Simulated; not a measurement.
# Ba2P4O16Gd2, a composed functional: a self-consistent calculation at fixed positions

Program: an electronic-structure code (development build), plane waves with its own PAW datasets. The cell is disordered. It was generated, and needn't be a real material.

## Input

Lengths are in Å, energies in eV and positions fractional. Keys for the starting density, mixing and convergence are left out.

```yaml
crystal:
  lattice:
    - [7.019309, -0.096466, 0.389759]
    - [-1.1961, 7.581385, -0.610954]
    - [0.463087, 1.43336, 8.095183]
  atoms:
    - { symbol: Ba, position: [0.384306, 0.733536, 0.302077] }
    - { symbol: Ba, position: [0.166187, 0.978081, 0.919344] }
    - { symbol: P, position: [0.921615, 0.755826, 0.272261] }
    - { symbol: P, position: [0.690676, 0.97767, 0.924801] }
    - { symbol: P, position: [0.979803, 0.241917, 0.659027] }
    - { symbol: P, position: [0.502492, 0.838312, 0.669237] }
    - { symbol: O, position: [0.810779, 0.737952, 0.818392] }
    - { symbol: O, position: [0.593703, 0.421211, 0.347682] }
    - { symbol: O, position: [0.74663, 0.408613, 0.539486] }
    - { symbol: O, position: [0.758023, 0.741011, 0.530415] }
    - { symbol: Gd, position: [0.809271, 0.13073, 0.328637] }
    - { symbol: Gd, position: [0.606237, 0.370554, 0.949223] }
    - { symbol: O, position: [0.332114, 0.556261, 0.795614] }
    - { symbol: O, position: [0.892104, 0.490827, 0.166387] }
    - { symbol: O, position: [0.849455, 0.949377, 0.6516] }
    - { symbol: O, position: [0.295499, 0.346274, 0.485439] }
    - { symbol: O, position: [0.481725, 0.713898, 0.935534] }
    - { symbol: O, position: [0.739073, 0.717392, 0.060412] }
    - { symbol: O, position: [0.191447, 0.277433, 0.144786] }
    - { symbol: O, position: [0.902206, 0.556863, 0.684832] }
    - { symbol: O, position: [0.125684, 0.955192, 0.548246] }
    - { symbol: O, position: [0.205023, 0.53687, 0.029303] }
    - { symbol: O, position: [0.015303, 0.463215, 0.414568] }
    - { symbol: O, position: [0.170481, 0.516953, 0.614134] }
kpoints:
  mp_grid: { grid: [3, 3, 3], shift: [0.5, 0.0, 0.5] }
magnetization:
  spin_polarized: false
scf:
  occupations: { method: gaussian, width: 0.0379 }
  lower_state_search: "off"
hamiltonian:
  pseudopotentials: { kind: paw }
  xc:
    exchange: { pbe: { weight: 1.0, kappa: 1.039, mu: 0.242 } }
    correlation: pbe
basis:
  ecutwfc: 420
```

## Result

- Free energy: -42783.7803 eV per cell, -1782.6575 eV per atom (its zero depends on the PAW datasets)
- Energy extrapolated to zero smearing: -42783.7724 eV per cell
- Valence electrons: 172
- k-points at the start of the run: 14
- Spin: not polarised

Electrons near each atom are the smooth valence density's integral over a sphere (radii in Å: Ba 1.40, P 1.39, O 0.95, Gd 1.40). The spheres may overlap, only waves up to 11 Å⁻¹ are summed, and the values aren't ionic charges.

| Atom | Electrons |
|---|---|
| Ba 1 | 7.29 |
| Ba 2 | 7.31 |
| P 3 | 3.92 |
| P 4 | 4.10 |
| P 5 | 3.84 |
| P 6 | 3.87 |
| O 7 | 5.28 |
| O 8 | 5.24 |
| O 9 | 5.21 |
| O 10 | 5.29 |
| Gd 11 | 15.62 |
| Gd 12 | 15.58 |
| O 13 | 5.26 |
| O 14 | 5.28 |
| O 15 | 5.31 |
| O 16 | 5.20 |
| O 17 | 5.37 |
| O 18 | 5.35 |
| O 19 | 5.29 |
| O 20 | 5.22 |
| O 21 | 5.28 |
| O 22 | 5.19 |
| O 23 | 5.24 |
| O 24 | 5.23 |

Long-wave Fourier components of the smooth valence density, as its integral over the cell times exp(-iG·r), in electrons:

| h k l | d, Å | Re | Im |
|---|---|---|---|
| 0 0 1 | 8.140 | -2.89 | 2.03 |
| 0 1 0 | 7.541 | -26.1 | 3.92 |
| 1 0 0 | 6.870 | 9.26 | 24.0 |
| 0 1 1 | 5.848 | -20.5 | 5.36 |
| 1 -1 0 | 5.619 | 8.21 | 8.76 |
| 1 0 1 | 5.608 | -16.2 | -6.83 |
| 0 1 -1 | 5.262 | 10.2 | 5.60 |
| 1 0 -1 | 4.953 | -25.0 | -0.10 |
| 1 -1 1 | 4.676 | 13.7 | 0.34 |
| 1 1 0 | 4.669 | 10.3 | 1.92 |
| 1 -1 -1 | 4.574 | -0.60 | -19.8 |
| 1 1 1 | 4.342 | 0.86 | -7.12 |
| 0 0 2 | 4.070 | 13.7 | 9.38 |
| 1 1 -1 | 3.810 | 5.62 | 1.67 |

This state isn't known to be the ground state.
